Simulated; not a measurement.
# CaGaHIr, revPBE: a self-consistent calculation at fixed positions

Program: an electronic-structure code (development build), plane waves with its own PAW datasets. The cell is a known structure type with other elements put in, at an estimated volume. It was generated, and needn't be a real material.

## Input

Lengths are in Å, energies in eV and positions fractional. Keys for the starting density, mixing and convergence are left out.

```yaml
crystal:
  lattice:
    - [2.045735, 3.543315, 0.0]
    - [-2.045735, 3.543315, 0.0]
    - [0.0, 0.0, 4.887079]
  atoms:
    - { symbol: Ca, position: [0.0, 0.0, 0.0] }
    - { symbol: Ga, position: [0.6667, 0.6666, 0.5494] }
    - { symbol: H, position: [0.6667, 0.6666, 0.9031] }
    - { symbol: Ir, position: [0.3333, 0.3334, 0.4444] }
kpoints:
  mp_grid: { grid: [5, 5, 4], shift: [0.0, 0.0, 0.0] }
magnetization:
  spin_polarized: false
scf:
  occupations: { method: fermi_dirac }
  lower_state_search: "off"
hamiltonian:
  pseudopotentials: { kind: paw }
  xc: revpbe
basis:
  ecutwfc: 420
```

## Result

- Free energy: -17568.6430 eV per cell, -4392.1608 eV per atom (its zero depends on the PAW datasets)
- Energy extrapolated to zero smearing: -17568.6300 eV per cell
- Valence electrons: 41
- k-points at the start of the run: 33
- Spin: not polarised

Electrons near each atom are the smooth valence density's integral over a sphere (radii in Å: Ca 1.40, Ga 1.40, H 0.66, Ir 1.40). The spheres may overlap, only waves up to 11 Å⁻¹ are summed, and the values aren't ionic charges.

| Atom | Electrons |
|---|---|
| Ca 1 | 8.40 |
| Ga 2 | 12.52 |
| H 3 | 0.67 |
| Ir 4 | 16.03 |

Long-wave Fourier components of the smooth valence density, as its integral over the cell times exp(-iG·r), in electrons:

| h k l | d, Å | Re | Im |
|---|---|---|---|
| 0 0 1 | 4.887 | -15.3 | -0.87 |
| 0 1 0 | 3.543 | -4.78 | -0.78 |
| 1 0 0 | 3.543 | -4.77 | -0.78 |
| 1 1 0 | 3.543 | -4.77 | 0.78 |
| 0 1 1 | 2.869 | 8.29 | 1.06 |
| 0 1 -1 | 2.869 | 19.3 | 0.88 |
| 1 0 1 | 2.869 | 8.28 | 1.06 |
| 1 0 -1 | 2.869 | 19.3 | 0.88 |
| 1 1 1 | 2.869 | 19.3 | -0.88 |
| 1 1 -1 | 2.869 | 8.28 | -1.06 |
| 0 0 2 | 2.443 | 17.4 | 0.90 |
| 1 2 0 | 2.046 | 17.2 | 0.00 |
| 1 -1 0 | 2.046 | 17.2 | 0.00 |
| 2 1 0 | 2.046 | 17.2 | 0.00 |

This state isn't known to be the ground state.
